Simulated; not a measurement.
# NCuO3, HSE06: a self-consistent calculation at fixed positions

Program: an electronic-structure code (development build), plane waves with its own PAW datasets. The cell is a known structure type with other elements put in, at an estimated volume. It was generated, and needn't be a real material.

## Input

Lengths are in Å, energies in eV and positions fractional. Keys for the starting density, mixing and convergence are left out.

```yaml
crystal:
  lattice:
    - [3.47249431, 0.0, 0.0]
    - [0.0, 3.47249431, 0.0]
    - [0.0, 0.0, 3.47249431]
  atoms:
    - { symbol: "N", position: [0.0, 0.0, 0.0] }
    - { symbol: Cu, position: [0.5, 0.5, 0.5], spin: 1.0 }
    - { symbol: O, position: [0.0, 0.5, 0.5] }
    - { symbol: O, position: [0.5, 0.0, 0.5] }
    - { symbol: O, position: [0.5, 0.5, 0.0] }
kpoints:
  mp_grid: { grid: [5, 5, 5], shift: [0, 0, 0] }
magnetization:
  spin_polarized: true
scf:
  occupations: { method: fermi_dirac }
hamiltonian:
  pseudopotentials: { kind: paw }
  xc: hse06
basis:
  ecutwfc: 420
```

## Result

- Free energy: -8690.7389 eV per cell, -1738.1478 eV per atom (its zero depends on the PAW datasets)
- Energy extrapolated to zero smearing: -8690.7206 eV per cell
- Valence electrons: 42
- k-points at the start of the run: 10
- Spin: collinear
- Total spin moment of the cell: about -0.4 μB

Electrons near each atom are the smooth valence density's integral over a sphere (radii in Å: N 1.02, Cu 1.40, O 0.95). The spheres may overlap, only waves up to 11 Å⁻¹ are summed, and the values aren't ionic charges. The spin moments are the program's own, from other spheres that don't overlap.

| Atom | Electrons | Spin moment, μB |
|---|---|---|
| N 1 | 4.07 | 2.20 |
| Cu 2 | 22.15 | -0.43 |
| O 3 | 5.62 | -0.66 |
| O 4 | 5.62 | -0.66 |
| O 5 | 5.62 | -0.66 |

Long-wave Fourier components of the smooth valence density, as its integral over the cell times exp(-iG·r), in electrons:

| h k l | d, Å | Re | Im |
|---|---|---|---|
| 0 0 1 | 3.473 | -16.4 | 0.00 |
| 0 1 0 | 3.473 | -16.4 | 0.00 |
| 1 0 0 | 3.473 | -16.4 | 0.00 |
| 0 1 1 | 2.455 | 11.8 | 0.00 |
| 0 1 -1 | 2.455 | 11.8 | 0.00 |
| 1 0 1 | 2.455 | 11.8 | 0.00 |
| 1 0 -1 | 2.455 | 11.8 | 0.00 |
| 1 1 0 | 2.455 | 11.8 | 0.00 |
| 1 -1 0 | 2.455 | 11.8 | 0.00 |
| 1 1 1 | 2.005 | -0.47 | 0.00 |
| 1 1 -1 | 2.005 | -0.47 | 0.00 |
| 1 -1 1 | 2.005 | -0.47 | 0.00 |
| 1 -1 -1 | 2.005 | -0.47 | 0.00 |
| 0 0 2 | 1.736 | 18.7 | 0.00 |

This state isn't known to be the ground state.
